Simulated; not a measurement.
# Ru4U2Si4, PBE: a self-consistent calculation at fixed positions

Program: an electronic-structure code (development build), plane waves with its own PAW datasets. The cell matches entry 1538774 of the Crystallography Open Database, at 1.005 times its volume per atom.

## Input

Lengths are in Å, energies in eV and positions fractional. Keys for the starting density, mixing and convergence are left out.

```yaml
crystal:
  lattice:
    - [0.0, 4.13143579, 0.0]
    - [2.0657179, -2.0657179, 4.79963843]
    - [-4.13143579, 0.0, 9.59927686]
  atoms:
    - { symbol: Ru, position: [0.125, 0.25, 0.625] }
    - { symbol: Ru, position: [0.625, 0.25, 0.125] }
    - { symbol: Ru, position: [0.375, 0.75, 0.875] }
    - { symbol: Ru, position: [0.875, 0.75, 0.375] }
    - { symbol: U, position: [0.0, 0.0, 0.0] }
    - { symbol: U, position: [0.5, 0.0, 0.5] }
    - { symbol: Si, position: [0.1855, 0.371, 0.1855] }
    - { symbol: Si, position: [0.6855, 0.371, 0.6855] }
    - { symbol: Si, position: [0.3145, 0.629, 0.3145] }
    - { symbol: Si, position: [0.8145, 0.629, 0.8145] }
kpoints:
  mp_grid: { grid: [5, 5, 3], shift: [0.0, 0.0, 0.5] }
magnetization:
  spin_polarized: true
scf:
  occupations: { method: fermi_dirac, width: 0.04 }
hamiltonian:
  pseudopotentials: { kind: paw }
  xc: pbe
basis:
  ecutwfc: 420
```

## Result

- Free energy: -54245.6723 eV per cell, -5424.5672 eV per atom (its zero depends on the PAW datasets)
- Energy extrapolated to zero smearing: -54245.6474 eV per cell
- Valence electrons: 108
- k-points at the start of the run: 24
- Spin: collinear
- Total spin moment of the cell: about 3.4 μB

Electrons near each atom are the smooth valence density's integral over a sphere (radii in Å: Ru 1.40, U 1.40, Si 1.40). The spheres may overlap, only waves up to 11 Å⁻¹ are summed, and the values aren't ionic charges. The spin moments are the program's own, from other spheres that don't overlap.

| Atom | Electrons | Spin moment, μB |
|---|---|---|
| Ru 1 | 15.55 | -0.11 |
| Ru 2 | 15.55 | -0.11 |
| Ru 3 | 15.55 | -0.11 |
| Ru 4 | 15.55 | -0.11 |
| U 5 | 10.81 | 1.79 |
| U 6 | 10.81 | 1.79 |
| Si 7 | 4.07 | -0.01 |
| Si 8 | 4.07 | -0.01 |
| Si 9 | 4.07 | -0.01 |
| Si 10 | 4.07 | -0.01 |

Long-wave Fourier components of the smooth valence density, as the integral over the cell of the density times exp(-iG·r), in electrons:

| h k l | d, Å | Re | Im |
|---|---|---|---|
| 0 1 2 | 4.800 | -33.8 | 0.00 |
| 0 1 0 | 3.795 | 10.0 | 0.00 |
| 0 0 2 | 3.795 | 10.0 | 0.00 |
| 1 0 1 | 3.795 | 10.0 | 0.00 |
| 1 -1 -1 | 3.795 | 10.0 | 0.00 |
| 1 0 -1 | 2.921 | -23.5 | 0.00 |
| 1 -1 1 | 2.921 | -23.5 | 0.00 |
| 0 2 2 | 2.530 | 9.61 | 0.00 |
| 0 1 4 | 2.530 | 9.61 | 0.00 |
| 1 1 3 | 2.530 | 9.61 | 0.00 |
| 1 -2 -3 | 2.530 | 9.61 | 0.00 |
| 1 1 1 | 2.495 | 39.1 | 0.00 |
| 1 -2 -1 | 2.495 | 39.1 | 0.00 |
| 1 0 3 | 2.495 | 39.1 | 0.00 |

This state isn't known to be the ground state. An open f shell has many self-consistent states, and a run often ends in a higher one.
